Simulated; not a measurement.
# Pd3LuB, PBE: a self-consistent calculation at fixed positions

Program: an electronic-structure code (development build), plane waves with its own PAW datasets. The cell matches entry 1511229 of the Crystallography Open Database, at 1.007 times its volume per atom.

## Input

Lengths are in Å, energies in eV and positions fractional. Keys for the starting density, mixing and convergence are left out.

```yaml
crystal:
  lattice:
    - [4.099696, 0.0, 0.0]
    - [0.0, 4.099696, 0.0]
    - [0.0, 0.0, 4.099696]
  atoms:
    - { symbol: Pd, position: [0.0, 0.5, 0.5] }
    - { symbol: Pd, position: [0.5, 0.0, 0.5] }
    - { symbol: Pd, position: [0.5, 0.5, 0.0] }
    - { symbol: Lu, position: [0.0, 0.0, 0.0] }
    - { symbol: B, position: [0.5, 0.5, 0.5] }
kpoints:
  mp_grid: { grid: [5, 5, 5], shift: [0.5, 0.5, 0.5] }
magnetization:
  spin_polarized: false
scf:
  occupations: { method: fermi_dirac, width: 0.0723 }
  lower_state_search: "off"
hamiltonian:
  pseudopotentials: { kind: paw }
  xc: pbe
basis:
  ecutwfc: 420
```

## Result

- Free energy: -35809.3024 eV per cell, -7161.8605 eV per atom (its zero depends on the PAW datasets)
- Energy extrapolated to zero smearing: -35809.2757 eV per cell
- Valence electrons: 82
- k-points at the start of the run: 10
- Spin: not polarised

Electrons near each atom are the smooth valence density's integral over a sphere (radii in Å: Pd 1.40, Lu 1.40, B 1.15). The spheres may overlap, only waves up to 11 Å⁻¹ are summed, and the values aren't ionic charges.

| Atom | Electrons |
|---|---|
| Pd 1 | 17.75 |
| Pd 2 | 17.75 |
| Pd 3 | 17.75 |
| Lu 4 | 22.99 |
| B 5 | 3.56 |

Long-wave Fourier components of the smooth valence density, as its integral over the cell times exp(-iG·r), in electrons:

| h k l | d, Å | Re | Im |
|---|---|---|---|
| 0 0 1 | 4.100 | 3.87 | 0.00 |
| 0 1 0 | 4.100 | 3.87 | 0.00 |
| 1 0 0 | 4.100 | 3.87 | 0.00 |
| 0 1 1 | 2.899 | 6.76 | 0.00 |
| 0 1 -1 | 2.899 | 6.76 | 0.00 |
| 1 0 1 | 2.899 | 6.76 | 0.00 |
| 1 0 -1 | 2.899 | 6.76 | 0.00 |
| 1 1 0 | 2.899 | 6.76 | 0.00 |
| 1 -1 0 | 2.899 | 6.76 | 0.00 |
| 1 1 1 | 2.367 | 41.4 | 0.00 |
| 1 1 -1 | 2.367 | 41.4 | 0.00 |
| 1 -1 1 | 2.367 | 41.4 | 0.00 |
| 1 -1 -1 | 2.367 | 41.4 | 0.00 |
| 0 0 2 | 2.050 | 36.3 | 0.00 |

This state isn't known to be the ground state.
